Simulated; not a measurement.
# Lu, PBEsol with spin-orbit coupling: a self-consistent calculation at fixed positions

Program: an electronic-structure code (development build), plane waves with its own PAW datasets. The cell is a known structure type with other elements put in, then strained and with its atoms displaced. It was generated, and needn't be a real material.

## Input

Lengths are in Å, energies in eV and positions fractional. Keys for the starting density, mixing and convergence are left out.

```yaml
crystal:
  lattice:
    - [-1.898162, 1.869378, 1.848327]
    - [1.886325, -1.912015, 1.879127]
    - [1.884784, 1.898637, -1.890964]
  atoms:
    - { symbol: Lu, position: [0.942689, 0.011741, 0.037252] }
kpoints:
  mp_grid: { grid: [7, 7, 7], shift: [0.5, 0.5, 0.0] }
magnetization:
  noncollinear: true
  spin_orbit: true
scf:
  occupations: { method: fermi_dirac }
hamiltonian:
  pseudopotentials: { kind: paw_fr }
  xc: pbesol
basis:
  ecutwfc: 420
```

## Result

- Free energy: -14628.1339 eV per cell, -14628.1339 eV per atom (its zero depends on the PAW datasets)
- Energy extrapolated to zero smearing: -14628.1023 eV per cell
- Valence electrons: 25
- k-points at the start of the run: 172
- Spin: spinor wavefunctions, with every site's spin moment under 0.01 μB

Electrons near each atom are the smooth valence density's integral over a sphere (radii in Å: Lu 1.40). The spheres may overlap, only waves up to 11 Å⁻¹ are summed, and the values aren't ionic charges.

| Atom | Electrons |
|---|---|
| Lu 1 | 22.96 |

Long-wave Fourier components of the smooth valence density, as its integral over the cell times exp(-iG·r), in electrons:

| h k l | d, Å | Re | Im |
|---|---|---|---|
| 0 1 -1 | 2.680 | 15.7 | 2.55 |
| 1 -1 0 | 2.675 | 14.5 | 6.70 |
| 1 0 -1 | 2.659 | 13.1 | 8.89 |
| 0 0 1 | 2.656 | 15.4 | -3.68 |
| 0 1 0 | 2.642 | 15.8 | -1.16 |
| 1 0 0 | 2.620 | 14.7 | 5.54 |
| 1 -1 -1 | 1.885 | 9.32 | 7.35 |
| 1 -1 1 | 1.884 | 11.6 | 2.35 |
| 1 1 -1 | 1.863 | 10.2 | 5.82 |
| 1 -2 1 | 1.549 | 8.70 | 2.44 |
| 0 1 -2 | 1.545 | 8.30 | 3.45 |
| 1 -2 0 | 1.542 | 7.84 | 4.36 |
| 1 0 -2 | 1.542 | 6.06 | 6.60 |
| 1 1 -2 | 1.540 | 6.52 | 6.12 |

This state isn't known to be the ground state.
